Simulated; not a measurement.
# Ca2Sn2Si2O10, PBE: a self-consistent calculation at fixed positions

Program: an electronic-structure code (development build), plane waves with its own PAW datasets. The cell is disordered. It was generated, and needn't be a real material.

## Input

Lengths are in Å, energies in eV and positions fractional. Keys for the starting density, mixing and convergence are left out.

```yaml
crystal:
  lattice:
    - [5.278514, 0.218249, -0.468707]
    - [0.396877, 6.293646, -0.03044]
    - [0.01444, 1.009593, 6.583415]
  atoms:
    - { symbol: Ca, position: [0.157727, 0.492915, 0.97797] }
    - { symbol: Ca, position: [0.45137, 0.837673, 0.245905] }
    - { symbol: Sn, position: [0.513576, 0.300063, 0.381973] }
    - { symbol: Sn, position: [0.626286, 0.530791, 0.716537] }
    - { symbol: Si, position: [0.701323, 0.20644, 0.037905] }
    - { symbol: Si, position: [0.033853, 0.193113, 0.331846] }
    - { symbol: O, position: [0.886296, 0.693152, 0.474039] }
    - { symbol: O, position: [0.070951, 0.893815, 0.779065] }
    - { symbol: O, position: [0.301896, 0.052782, 0.598782] }
    - { symbol: O, position: [0.845497, 0.97327, 0.540069] }
    - { symbol: O, position: [0.838596, 0.531248, 0.261006] }
    - { symbol: O, position: [0.365355, 0.137852, 0.855565] }
    - { symbol: O, position: [0.080505, 0.064836, 0.988299] }
    - { symbol: O, position: [0.679096, 0.071077, 0.752787] }
    - { symbol: O, position: [0.207511, 0.415179, 0.601038] }
    - { symbol: O, position: [0.759486, 0.795559, 0.912194] }
kpoints:
  mp_grid: { grid: [4, 3, 3], shift: [0.0, 0.5, 0.0] }
magnetization:
  spin_polarized: false
scf:
  occupations: { method: fermi_dirac }
  lower_state_search: "off"
hamiltonian:
  pseudopotentials: { kind: paw }
  xc: pbe
basis:
  ecutwfc: 420
```

## Result

- Free energy: -22599.5760 eV per cell, -1412.4735 eV per atom (its zero depends on the PAW datasets)
- Energy extrapolated to zero smearing: -22599.4095 eV per cell
- Valence electrons: 116
- k-points at the start of the run: 19
- Spin: not polarised

Electrons near each atom are the smooth valence density's integral over a sphere (radii in Å: Ca 1.40, Sn 1.40, Si 1.40, O 0.95). The spheres may overlap, only waves up to 11 Å⁻¹ are summed, and the values aren't ionic charges.

| Atom | Electrons |
|---|---|
| Ca 1 | 8.45 |
| Ca 2 | 8.35 |
| Sn 3 | 12.30 |
| Sn 4 | 12.13 |
| Si 5 | 3.31 |
| Si 6 | 3.16 |
| O 7 | 5.33 |
| O 8 | 5.26 |
| O 9 | 5.38 |
| O 10 | 5.37 |
| O 11 | 5.43 |
| O 12 | 5.37 |
| O 13 | 5.40 |
| O 14 | 5.36 |
| O 15 | 5.41 |
| O 16 | 5.37 |

Long-wave Fourier components of the smooth valence density, as its integral over the cell times exp(-iG·r), in electrons:

| h k l | d, Å | Re | Im |
|---|---|---|---|
| 0 0 1 | 6.558 | -6.98 | 13.5 |
| 0 1 0 | 6.195 | 0.57 | -5.40 |
| 1 0 0 | 5.251 | -6.83 | 5.56 |
| 0 1 1 | 4.902 | 2.29 | 9.62 |
| 1 0 -1 | 4.305 | 8.01 | -9.31 |
| 1 1 0 | 4.260 | -9.02 | 5.86 |
| 0 1 -1 | 4.189 | 4.23 | -2.17 |
| 1 0 1 | 3.920 | 8.04 | -3.31 |
| 1 -1 0 | 3.792 | 14.5 | -15.0 |
| 1 1 1 | 3.622 | -6.85 | -3.65 |
| 1 -1 -1 | 3.546 | -6.15 | -3.72 |
| 1 1 -1 | 3.525 | 3.26 | -8.74 |
| 0 0 2 | 3.279 | -3.58 | 8.89 |
| 0 1 2 | 3.106 | 5.70 | -3.01 |

This state isn't known to be the ground state.
